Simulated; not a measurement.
# Ba2S6, r2SCAN: a self-consistent calculation at fixed positions

Program: an electronic-structure code (development build), plane waves with its own PAW datasets. The cell is a known structure type with other elements put in, at an estimated volume, with no exact symmetry. It was generated, and needn't be a real material.

## Input

Lengths are in Å, energies in eV and positions fractional. Keys for the starting density, mixing and convergence are left out.

```yaml
crystal:
  lattice:
    - [7.18373698, 0.19228817, 0.05982152]
    - [0.19228817, 7.24228719, 0.07468997]
    - [0.03491845, 0.04359661, 4.21671736]
  atoms:
    - { symbol: Ba, position: [0.989834, 0.993198, 0.046209] }
    - { symbol: Ba, position: [0.509576, 0.506781, 0.022728] }
    - { symbol: S, position: [0.199548, 0.688907, 0.485025] }
    - { symbol: S, position: [0.680721, 0.832186, 0.54877] }
    - { symbol: S, position: [0.798998, 0.305977, 0.502016] }
    - { symbol: S, position: [0.317482, 0.1904, 0.510705] }
    - { symbol: S, position: [0.030493, 0.482277, 0.258591] }
    - { symbol: S, position: [0.484718, 0.99099, 0.832243] }
kpoints:
  mp_grid: { grid: [3, 3, 4], shift: [0.5, 0.0, 0.5] }
magnetization:
  spin_polarized: false
scf:
  occupations: { method: fermi_dirac }
  lower_state_search: "off"
hamiltonian:
  pseudopotentials: { kind: paw }
  xc: r2scan
basis:
  ecutwfc: 500
```

## Result

- Free energy: -17372.9349 eV per cell, -2171.6169 eV per atom (its zero depends on the PAW datasets)
- Energy extrapolated to zero smearing: -17372.9312 eV per cell
- Valence electrons: 56
- k-points at the start of the run: 18
- Spin: not polarised

Electrons near each atom are the smooth valence density's integral over a sphere (radii in Å: Ba 1.40, S 1.32). The spheres may overlap, only waves up to 11 Å⁻¹ are summed, and the values aren't ionic charges.

| Atom | Electrons |
|---|---|
| Ba 1 | 7.30 |
| Ba 2 | 7.31 |
| S 3 | 5.26 |
| S 4 | 5.33 |
| S 5 | 5.18 |
| S 6 | 5.20 |
| S 7 | 5.15 |
| S 8 | 5.28 |

Long-wave Fourier components of the smooth valence density, as its integral over the cell times exp(-iG·r), in electrons:

| h k l | d, Å | Re | Im |
|---|---|---|---|
| 0 1 0 | 7.234 | 0.77 | -0.02 |
| 1 0 0 | 7.175 | -1.24 | -0.50 |
| 1 1 0 | 5.235 | 2.11 | 0.45 |
| 1 -1 0 | 4.964 | 0.95 | 1.68 |
| 0 0 1 | 4.216 | -3.40 | -1.68 |
| 0 1 1 | 3.674 | 0.43 | 7.08 |
| 1 0 1 | 3.660 | -2.60 | -6.77 |
| 0 2 0 | 3.617 | 6.17 | 1.52 |
| 0 1 -1 | 3.611 | 2.04 | -5.12 |
| 1 0 -1 | 3.610 | 0.06 | 7.74 |
| 2 0 0 | 3.588 | 5.16 | -0.65 |
| 1 1 1 | 3.326 | 8.40 | -3.38 |
| 1 2 0 | 3.301 | -7.83 | 0.87 |
| 2 1 0 | 3.284 | 7.41 | 2.81 |

This state isn't known to be the ground state.
